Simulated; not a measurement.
# Zn2Br4, a composed functional: a self-consistent calculation at fixed positions

Program: an electronic-structure code (development build), plane waves with its own PAW datasets. The cell is a slab in vacuum. It was generated, and needn't be a real material.

## Input

Lengths are in Å, energies in eV and positions fractional. Keys for the starting density, mixing and convergence are left out.

```yaml
crystal:
  lattice:
    - [4.048718, 0.0, 0.0]
    - [-2.021222, 3.580986, 0.0]
    - [0.0, 0.0, 26.32748232]
  atoms:
    - { symbol: Zn, position: [0.937084, 0.221858, 0.39084968] }
    - { symbol: Zn, position: [0.603957, 0.400456, 0.61908128] }
    - { symbol: Br, position: [0.168648, 0.855291, 0.32285655] }
    - { symbol: Br, position: [0.812427, 0.044165, 0.55261177] }
    - { symbol: Br, position: [0.476621, 0.374239, 0.44193858] }
    - { symbol: Br, position: [0.280963, 0.832545, 0.67714346] }
kpoints:
  mp_grid: { grid: [5, 5, 1], shift: [0.0, 0.5, 0.0] }
magnetization:
  spin_polarized: false
scf:
  occupations: { method: fermi_dirac }
  lower_state_search: "off"
hamiltonian:
  pseudopotentials: { kind: paw }
  xc: { exchange: r2scan, correlation: pbesol }
efield:
  axis: 3
  dipole_correction: true
  amplitude: -0.185
basis:
  ecutwfc: 500
```

## Result

- Free energy: -17862.1663 eV per cell, -2977.0277 eV per atom (its zero depends on the PAW datasets)
- Energy extrapolated to zero smearing: -17862.1661 eV per cell
- Valence electrons: 52
- k-points at the start of the run: 13
- Spin: not polarised

Electrons near each atom are the smooth valence density's integral over a sphere (radii in Å: Zn 1.40, Br 1.40). The spheres may overlap, only waves up to 11 Å⁻¹ are summed, and the values aren't ionic charges.

| Atom | Electrons |
|---|---|
| Zn 1 | 10.83 |
| Zn 2 | 10.69 |
| Br 3 | 6.00 |
| Br 4 | 6.02 |
| Br 5 | 6.15 |
| Br 6 | 6.07 |

Long-wave Fourier components of the smooth valence density, as its integral over the cell times exp(-iG·r), in electrons:

| h k l | d, Å | Re | Im |
|---|---|---|---|
| 0 0 1 | 26.328 | -37.1 | 0.33 |
| 0 0 2 | 13.164 | 5.25 | 0.16 |
| 0 0 3 | 8.776 | 18.3 | -1.45 |
| 0 0 4 | 6.582 | -21.5 | 2.64 |
| 0 0 5 | 5.266 | 12.2 | -2.62 |
| 0 0 6 | 4.388 | -3.61 | 0.92 |
| 0 0 7 | 3.761 | 0.02 | 1.90 |
| 0 1 0 | 3.581 | -0.50 | -11.6 |
| 0 1 1 | 3.548 | -1.62 | 7.24 |
| 0 1 -1 | 3.548 | 4.22 | 15.6 |
| 1 0 0 | 3.526 | -0.02 | 4.89 |
| 1 -1 0 | 3.523 | -0.91 | -3.01 |
| 1 0 1 | 3.495 | -2.04 | -16.8 |
| 1 0 -1 | 3.495 | 2.88 | 4.28 |

This state isn't known to be the ground state.
